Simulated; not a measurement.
# Gd2Ru4Si2C2, PBE: a self-consistent calculation at fixed positions

Program: an electronic-structure code (development build), plane waves with its own PAW datasets. The cell matches entry 4001092 of the Crystallography Open Database, at 1.037 times its volume per atom.

## Input

Lengths are in Å, energies in eV and positions fractional. Keys for the starting density, mixing and convergence are left out.

```yaml
crystal:
  lattice:
    - [3.876518, 0.0, 0.0]
    - [1.938259, -5.601721, 0.0]
    - [0.0, 0.0, -7.243927]
  atoms:
    - { symbol: Gd, position: [0.04809, 0.90382, 0.75] }
    - { symbol: Gd, position: [0.95191, 0.09618, 0.25] }
    - { symbol: Ru, position: [0.66488, 0.67024, 0.44238] }
    - { symbol: Ru, position: [0.33512, 0.32976, 0.94238] }
    - { symbol: Ru, position: [0.33512, 0.32976, 0.55762] }
    - { symbol: Ru, position: [0.66488, 0.67024, 0.05762] }
    - { symbol: Si, position: [0.76927, 0.46146, 0.75] }
    - { symbol: Si, position: [0.23073, 0.53854, 0.25] }
    - { symbol: C, position: [0.5, 0.0, 0.0] }
    - { symbol: C, position: [0.5, 0.0, 0.5] }
kpoints:
  mp_grid: { grid: [5, 3, 3], shift: [0.0, 0.0, 0.5] }
magnetization:
  spin_polarized: false
scf:
  occupations: { method: fermi_dirac }
  lower_state_search: "off"
hamiltonian:
  pseudopotentials: { kind: paw }
  xc: pbe
basis:
  ecutwfc: 420
```

## Result

- Free energy: -43944.2789 eV per cell, -4394.4279 eV per atom (its zero depends on the PAW datasets)
- Energy extrapolated to zero smearing: -43943.3835 eV per cell
- Valence electrons: 116
- k-points at the start of the run: 16
- Spin: not polarised

Electrons near each atom are the smooth valence density's integral over a sphere (radii in Å: Gd 1.40, Ru 1.40, Si 1.40, C 1.06). The spheres may overlap, only waves up to 11 Å⁻¹ are summed, and the values aren't ionic charges.

| Atom | Electrons |
|---|---|
| Gd 1 | 15.84 |
| Gd 2 | 15.84 |
| Ru 3 | 15.49 |
| Ru 4 | 15.49 |
| Ru 5 | 15.49 |
| Ru 6 | 15.49 |
| Si 7 | 3.78 |
| Si 8 | 3.78 |
| C 9 | 3.94 |
| C 10 | 3.94 |

Long-wave Fourier components of the smooth valence density, as its integral over the cell times exp(-iG·r), in electrons:

| h k l | d, Å | Re | Im |
|---|---|---|---|
| 0 1 0 | 5.602 | -0.22 | 0.00 |
| 0 1 1 | 4.431 | 1.20 | 0.00 |
| 0 1 -1 | 4.431 | -1.20 | 0.00 |
| 1 0 0 | 3.663 | -4.85 | 0.00 |
| 1 1 0 | 3.663 | -4.85 | 0.00 |
| 0 0 2 | 3.622 | 11.5 | 0.00 |
| 1 0 1 | 3.269 | 16.6 | 0.00 |
| 1 0 -1 | 3.269 | -16.6 | 0.00 |
| 1 1 1 | 3.269 | -16.6 | 0.00 |
| 1 1 -1 | 3.269 | 16.6 | 0.00 |
| 0 1 2 | 3.042 | -24.7 | 0.00 |
| 0 1 -2 | 3.042 | -24.7 | 0.00 |
| 0 2 0 | 2.801 | -6.83 | 0.00 |
| 1 2 0 | 2.689 | 41.6 | 0.00 |

This state isn't known to be the ground state.
